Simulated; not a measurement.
# KCl, PBEsol: a self-consistent calculation at fixed positions

Program: an electronic-structure code (development build), plane waves with its own PAW datasets. The cell matches entry 9003137 of the Crystallography Open Database, at 1.015 times its volume per atom.

## Input

Lengths are in Å, energies in eV and positions fractional. Keys for the starting density, mixing and convergence are left out.

```yaml
crystal:
  lattice:
    - [0.0, 3.24803494, 3.24803494]
    - [3.24803494, 0.0, 3.24803494]
    - [3.24803494, 3.24803494, 0.0]
  atoms:
    - { symbol: K, position: [0.0, 0.0, 0.0] }
    - { symbol: Cl, position: [0.5, 0.5, 0.5] }
kpoints:
  mp_grid: { grid: [5, 5, 5], shift: [0.0, 0.0, 0.0] }
magnetization:
  spin_polarized: true
scf:
  occupations: { method: fermi_dirac, width: 0.0659 }
hamiltonian:
  pseudopotentials: { kind: paw }
  xc: pbesol
basis:
  ecutwfc: 420
```

## Result

- Free energy: -2580.6971 eV per cell, -1290.3486 eV per atom (its zero depends on the PAW datasets)
- Energy extrapolated to zero smearing: -2580.6971 eV per cell
- Valence electrons: 16
- k-points at the start of the run: 10
- Spin: collinear, with every site's spin moment under 0.01 μB

Electrons near each atom are the smooth valence density's integral over a sphere (radii in Å: K 1.40, Cl 1.28). The spheres may overlap, only waves up to 11 Å⁻¹ are summed, and the values aren't ionic charges.

| Atom | Electrons |
|---|---|
| K 1 | 7.81 |
| Cl 2 | 6.19 |

Long-wave Fourier components of the smooth valence density, as its integral over the cell times exp(-iG·r), in electrons:

| h k l | d, Å | Re | Im |
|---|---|---|---|
| 0 0 1 | 3.751 | 1.35 | 0.00 |
| 0 1 0 | 3.751 | 1.35 | 0.00 |
| 1 0 0 | 3.751 | 1.35 | 0.00 |
| 1 1 1 | 3.751 | 1.35 | 0.00 |
| 0 1 1 | 3.248 | 9.37 | 0.00 |
| 1 0 1 | 3.248 | 9.37 | 0.00 |
| 1 1 0 | 3.248 | 9.37 | 0.00 |
| 0 1 -1 | 2.297 | 5.77 | 0.00 |
| 1 0 -1 | 2.297 | 5.77 | 0.00 |
| 1 1 2 | 2.297 | 5.77 | 0.00 |
| 1 -1 0 | 2.297 | 5.77 | 0.00 |
| 1 2 1 | 2.297 | 5.77 | 0.00 |
| 2 1 1 | 2.297 | 5.77 | 0.00 |
| 0 1 2 | 1.959 | 1.59 | 0.00 |

This state isn't known to be the ground state.
